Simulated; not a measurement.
# Hg2Cl8PdRb2, a composed functional: a self-consistent calculation at fixed positions

Program: an electronic-structure code (development build), plane waves with its own PAW datasets. The cell is strained, with displaced atoms. It was generated, and needn't be a real material.

## Input

Lengths are in Å, energies in eV and positions fractional. Keys for the starting density, mixing and convergence are left out.

```yaml
crystal:
  lattice:
    - [5.766605, 3.381375, -0.140073]
    - [5.881506, -3.574285, -0.142639]
    - [3.643909, -0.060046, -9.393293]
  atoms:
    - { symbol: Hg, position: [0.104656, 0.153186, 0.617958] }
    - { symbol: Hg, position: [0.868818, 0.871161, 0.409255] }
    - { symbol: Cl, position: [0.926689, 0.917902, 0.681288] }
    - { symbol: Cl, position: [0.073416, 0.094237, 0.301276] }
    - { symbol: Cl, position: [0.909357, 0.36011, 0.854289] }
    - { symbol: Cl, position: [0.624063, 0.10495, 0.13987] }
    - { symbol: Cl, position: [0.141352, 0.617104, 0.13228] }
    - { symbol: Cl, position: [0.376998, 0.91792, 0.865031] }
    - { symbol: Pd, position: [0.988843, 0.988416, 0.00052] }
    - { symbol: Rb, position: [0.320678, 0.403925, 0.829999] }
    - { symbol: Rb, position: [0.606894, 0.62747, 0.182737] }
    - { symbol: Cl, position: [0.365047, 0.337038, 0.49179] }
    - { symbol: Cl, position: [0.660625, 0.655236, 0.514953] }
kpoints:
  mp_grid: { grid: [3, 3, 2], shift: [0.0, 0.0, 0.0] }
magnetization:
  spin_polarized: false
scf:
  occupations: { method: fermi_dirac }
  lower_state_search: "off"
hamiltonian:
  pseudopotentials: { kind: paw }
  xc:
    exchange: { pbe: { weight: 1.0, kappa: 0.942, mu: 0.1105 } }
    correlation: pbe
basis:
  ecutwfc: 420
```

## Result

- Free energy: -49007.4183 eV per cell, -3769.8014 eV per atom (its zero depends on the PAW datasets)
- Energy extrapolated to zero smearing: -49007.4177 eV per cell
- Valence electrons: 132
- k-points at the start of the run: 10
- Spin: not polarised

Electrons near each atom are the smooth valence density's integral over a sphere (radii in Å: Hg 1.40, Cl 1.28, Pd 1.40, Rb 1.40). The spheres may overlap, only waves up to 11 Å⁻¹ are summed, and the values aren't ionic charges.

| Atom | Electrons |
|---|---|
| Hg 1 | 18.57 |
| Hg 2 | 18.60 |
| Cl 3 | 6.24 |
| Cl 4 | 6.20 |
| Cl 5 | 6.21 |
| Cl 6 | 6.22 |
| Cl 7 | 6.19 |
| Cl 8 | 6.18 |
| Pd 9 | 17.31 |
| Rb 10 | 7.48 |
| Rb 11 | 7.44 |
| Cl 12 | 6.17 |
| Cl 13 | 6.22 |

Long-wave Fourier components of the smooth valence density, as its integral over the cell times exp(-iG·r), in electrons:

| h k l | d, Å | Re | Im |
|---|---|---|---|
| 0 0 1 | 9.302 | -6.36 | 2.41 |
| 0 1 0 | 5.922 | 32.4 | -1.30 |
| 1 0 0 | 5.759 | 36.3 | 0.40 |
| 1 1 1 | 5.699 | 34.6 | -2.30 |
| 0 1 1 | 5.555 | 16.7 | 0.70 |
| 1 0 1 | 5.422 | 13.3 | 1.00 |
| 1 1 0 | 5.377 | 12.3 | 2.36 |
| 0 0 2 | 4.651 | 14.7 | -2.25 |
| 0 1 -1 | 4.577 | -20.0 | 0.77 |
| 1 0 -1 | 4.499 | -20.8 | -9.94 |
| 1 1 2 | 4.468 | -7.95 | 6.07 |
| 0 1 2 | 4.103 | 2.56 | 5.10 |
| 1 0 2 | 4.049 | 3.41 | 4.22 |
| 1 1 -1 | 4.032 | -0.95 | 3.00 |

This state isn't known to be the ground state.
